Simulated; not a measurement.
# In2Ag4Tm2, PBE: a self-consistent calculation at fixed positions

Program: an electronic-structure code (development build), plane waves with its own PAW datasets. The cell is strained, with displaced atoms. It was generated, and needn't be a real material.

## Input

Lengths are in Å, energies in eV and positions fractional. Keys for the starting density, mixing and convergence are left out.

```yaml
crystal:
  lattice:
    - [-3.367482, 6.660033, 3.440864]
    - [3.434154, 0.090558, 3.32642]
    - [3.41095, 3.294869, 0.113762]
  atoms:
    - { symbol: In, position: [0.009495, 0.004968, 0.987218] }
    - { symbol: In, position: [0.498633, 0.485125, 0.000867] }
    - { symbol: Ag, position: [0.135276, 0.383813, 0.249118] }
    - { symbol: Ag, position: [0.624392, 0.870409, 0.251524] }
    - { symbol: Ag, position: [0.377954, 0.14881, 0.721544] }
    - { symbol: Ag, position: [0.891748, 0.646505, 0.727742] }
    - { symbol: Tm, position: [0.244822, 0.763609, 0.499217] }
    - { symbol: Tm, position: [0.748278, 0.21857, 0.540487] }
kpoints:
  mp_grid: { grid: [3, 5, 5], shift: [0.0, 0.5, 0.0] }
magnetization:
  spin_polarized: true
scf:
  occupations: { method: fermi_dirac }
hamiltonian:
  pseudopotentials: { kind: paw }
  xc: pbe
basis:
  ecutwfc: 420
```

## Result

- Free energy: -67382.2395 eV per cell, -8422.7799 eV per atom (its zero depends on the PAW datasets)
- Energy extrapolated to zero smearing: -67381.9871 eV per cell
- Valence electrons: 148
- k-points at the start of the run: 38
- Spin: collinear
- Total spin moment of the cell: about 2.9 μB

Electrons near each atom are the smooth valence density's integral over a sphere (radii in Å: In 1.40, Ag 1.40, Tm 1.40). The spheres may overlap, only waves up to 11 Å⁻¹ are summed, and the values aren't ionic charges. The spin moments are the program's own, from other spheres that don't overlap.

| Atom | Electrons | Spin moment, μB |
|---|---|---|
| In 1 | 11.66 | 0.00 |
| In 2 | 11.64 | 0.00 |
| Ag 3 | 18.28 | 0.00 |
| Ag 4 | 18.27 | 0.00 |
| Ag 5 | 18.26 | 0.00 |
| Ag 6 | 18.28 | 0.00 |
| Tm 7 | 21.07 | 1.41 |
| Tm 8 | 21.02 | 1.40 |

Long-wave Fourier components of the smooth valence density, as its integral over the cell times exp(-iG·r), in electrons:

| h k l | d, Å | Re | Im |
|---|---|---|---|
| 1 0 0 | 7.774 | 0.58 | -2.78 |
| 0 1 1 | 4.124 | 0.07 | 0.63 |
| 0 1 0 | 3.945 | 4.09 | -0.09 |
| 1 1 1 | 3.938 | -17.5 | 2.47 |
| 1 0 1 | 3.918 | -4.39 | 2.71 |
| 2 0 0 | 3.887 | -15.6 | -2.71 |
| 1 -1 0 | 3.793 | -14.1 | 0.30 |
| 0 0 1 | 3.759 | -21.4 | 4.67 |
| 1 -1 -1 | 3.405 | -4.51 | 4.06 |
| 1 1 0 | 3.295 | -4.09 | 9.29 |
| 2 0 1 | 3.287 | -4.54 | -2.16 |
| 2 1 1 | 3.112 | -0.56 | -4.99 |
| 2 -1 0 | 3.046 | -6.38 | -2.24 |
| 1 0 -1 | 3.022 | 3.84 | -1.71 |

This state isn't known to be the ground state. An open f shell has many self-consistent states, and a run often ends in a higher one.
